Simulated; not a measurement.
# Nb4S8, r2SCAN: a self-consistent calculation at fixed positions

Program: an electronic-structure code (development build), plane waves with its own PAW datasets. The cell is a slab in vacuum. It was generated, and needn't be a real material.

## Input

Lengths are in Å, energies in eV and positions fractional. Keys for the starting density, mixing and convergence are left out.

```yaml
crystal:
  lattice:
    - [3.068257, 0.0, 0.0]
    - [1.554528, -2.680499, 0.0]
    - [0.0, 0.0, 37.95689662]
  atoms:
    - { symbol: Nb, position: [0.822778, 0.840839, 0.26047516] }
    - { symbol: Nb, position: [0.577333, 0.408619, 0.42215835] }
    - { symbol: Nb, position: [0.17546, 0.127443, 0.57910197] }
    - { symbol: Nb, position: [0.822746, 0.703119, 0.73446196] }
    - { symbol: S, position: [0.154309, 0.181161, 0.22393822] }
    - { symbol: S, position: [0.847907, 0.818063, 0.37851722] }
    - { symbol: S, position: [0.481851, 0.411805, 0.53873615] }
    - { symbol: S, position: [0.15113, 0.076922, 0.69761958] }
    - { symbol: S, position: [0.201227, 0.130444, 0.30077801] }
    - { symbol: S, position: [0.88113, 0.7829, 0.46210218] }
    - { symbol: S, position: [0.472997, 0.454805, 0.61835126] }
    - { symbol: S, position: [0.227162, 0.946171, 0.77606178] }
kpoints:
  mp_grid: { grid: [7, 7, 1], shift: [0.5, 0.0, 0.0] }
magnetization:
  spin_polarized: false
scf:
  occupations: { method: fermi_dirac }
  lower_state_search: "off"
hamiltonian:
  pseudopotentials: { kind: paw }
  xc: r2scan
efield:
  axis: 3
  dipole_correction: true
basis:
  ecutwfc: 500
```

## Result

- Free energy: -25509.6918 eV per cell, -2125.8077 eV per atom (its zero depends on the PAW datasets)
- Energy extrapolated to zero smearing: -25509.5529 eV per cell
- Valence electrons: 100
- k-points at the start of the run: 25
- Spin: not polarised

Electrons near each atom are the smooth valence density's integral over a sphere (radii in Å: Nb 1.40, S 1.32). The spheres may overlap, only waves up to 11 Å⁻¹ are summed, and the values aren't ionic charges.

| Atom | Electrons |
|---|---|
| Nb 1 | 12.30 |
| Nb 2 | 11.96 |
| Nb 3 | 12.16 |
| Nb 4 | 12.25 |
| S 5 | 5.90 |
| S 6 | 5.54 |
| S 7 | 5.72 |
| S 8 | 5.89 |
| S 9 | 5.71 |
| S 10 | 5.71 |
| S 11 | 5.76 |
| S 12 | 5.65 |

Long-wave Fourier components of the smooth valence density, as the integral over the cell of the density times exp(-iG·r), in electrons:

| h k l | d, Å | Re | Im |
|---|---|---|---|
| 0 0 1 | 37.957 | -47.0 | -0.02 |
| 0 0 2 | 18.978 | -20.4 | -1.04 |
| 0 0 3 | 12.652 | 6.50 | 0.75 |
| 0 0 4 | 9.489 | 20.4 | 1.13 |
| 0 0 5 | 7.591 | 10.8 | -0.87 |
| 0 0 6 | 6.326 | -43.3 | -1.35 |
| 0 0 7 | 5.422 | 25.7 | 0.59 |
| 0 0 8 | 4.745 | 2.03 | 2.82 |
| 0 0 9 | 4.217 | -3.58 | -2.73 |
| 0 0 10 | 3.796 | -3.32 | -1.26 |
| 0 0 11 | 3.451 | 1.37 | 2.56 |
| 0 0 12 | 3.163 | 4.19 | 0.20 |
| 0 0 13 | 2.920 | -6.03 | -1.00 |
| 0 0 14 | 2.711 | 2.37 | -1.72 |

This state isn't known to be the ground state.
